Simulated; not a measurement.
# RuF3, LDA with spin-orbit coupling: a self-consistent calculation at fixed positions

Program: an electronic-structure code (development build), plane waves with its own PAW datasets. The cell is a known structure type with other elements put in, then strained and with its atoms displaced. It was generated, and needn't be a real material.

## Input

Lengths are in Å, energies in eV and positions fractional. Keys for the starting density, mixing and convergence are left out.

```yaml
crystal:
  lattice:
    - [3.898549, 0.0515, 0.028178]
    - [0.080413, 3.764784, -0.054003]
    - [0.05747, -0.026114, 3.956047]
  atoms:
    - { symbol: Ru, position: [0.004228, 0.026847, 0.970227], spin: 2, spin_axis: [0.01453, -0.0066, 0.99987] }
    - { symbol: F, position: [0.54072, 0.327522, 0.662713] }
    - { symbol: F, position: [0.688221, 0.487569, 0.205999] }
    - { symbol: F, position: [0.251792, 0.755955, 0.429508] }
kpoints:
  mp_grid: { grid: [5, 5, 5], shift: [0.5, 0.5, 0.5] }
magnetization:
  noncollinear: true
  spin_orbit: true
scf:
  occupations: { method: gaussian, width: 0.0248 }
hamiltonian:
  pseudopotentials: { kind: paw_fr }
  xc: lda
basis:
  ecutwfc: 420
```

## Result

- Free energy: -8132.2263 eV per cell, -2033.0566 eV per atom (its zero depends on the PAW datasets)
- Energy extrapolated to zero smearing: -8132.2261 eV per cell
- Valence electrons: 37
- k-points at the start of the run: 125
- Spin: spinor wavefunctions
- Total spin moment of the cell: about (3.6, -2.4, 2.2) μB

Electrons near each atom are the smooth valence density's integral over a sphere (radii in Å: Ru 1.40, F 0.96). The spheres may overlap, only waves up to 11 Å⁻¹ are summed, and the values aren't ionic charges. The spin moments are the program's own, under a smooth weight round each atom that overlaps its neighbours', so an atom can show some of a neighbour's spin and they needn't add up to the total.

| Atom | Electrons | Spin moment (x, y, z), μB |
|---|---|---|
| Ru 1 | 14.05 | 2.27, -1.50, 1.41 |
| F 2 | 6.51 | 0.32, -0.20, 0.19 |
| F 3 | 6.53 | 0.36, -0.23, 0.23 |
| F 4 | 6.54 | 0.27, -0.19, 0.17 |

Long-wave Fourier components of the smooth valence density, as its integral over the cell times exp(-iG·r), in electrons:

| h k l | d, Å | Re | Im |
|---|---|---|---|
| 0 0 1 | 3.955 | 4.15 | -1.13 |
| 1 0 0 | 3.896 | 3.07 | 0.79 |
| 0 1 0 | 3.763 | 2.38 | -1.65 |
| 1 0 1 | 2.807 | 12.1 | 4.35 |
| 0 1 -1 | 2.756 | 2.05 | -8.26 |
| 1 1 0 | 2.755 | 19.5 | -2.74 |
| 1 0 -1 | 2.745 | 9.34 | 5.89 |
| 0 1 1 | 2.697 | 13.8 | 0.52 |
| 1 -1 0 | 2.660 | 5.94 | -8.71 |
| 1 1 1 | 2.261 | -4.56 | -3.88 |
| 1 1 -1 | 2.260 | 8.26 | -3.99 |
| 1 -1 1 | 2.239 | 10.0 | 4.94 |
| 1 -1 -1 | 2.177 | 10.9 | -0.59 |
| 0 0 2 | 1.977 | 2.77 | -0.38 |

This state isn't known to be the ground state.
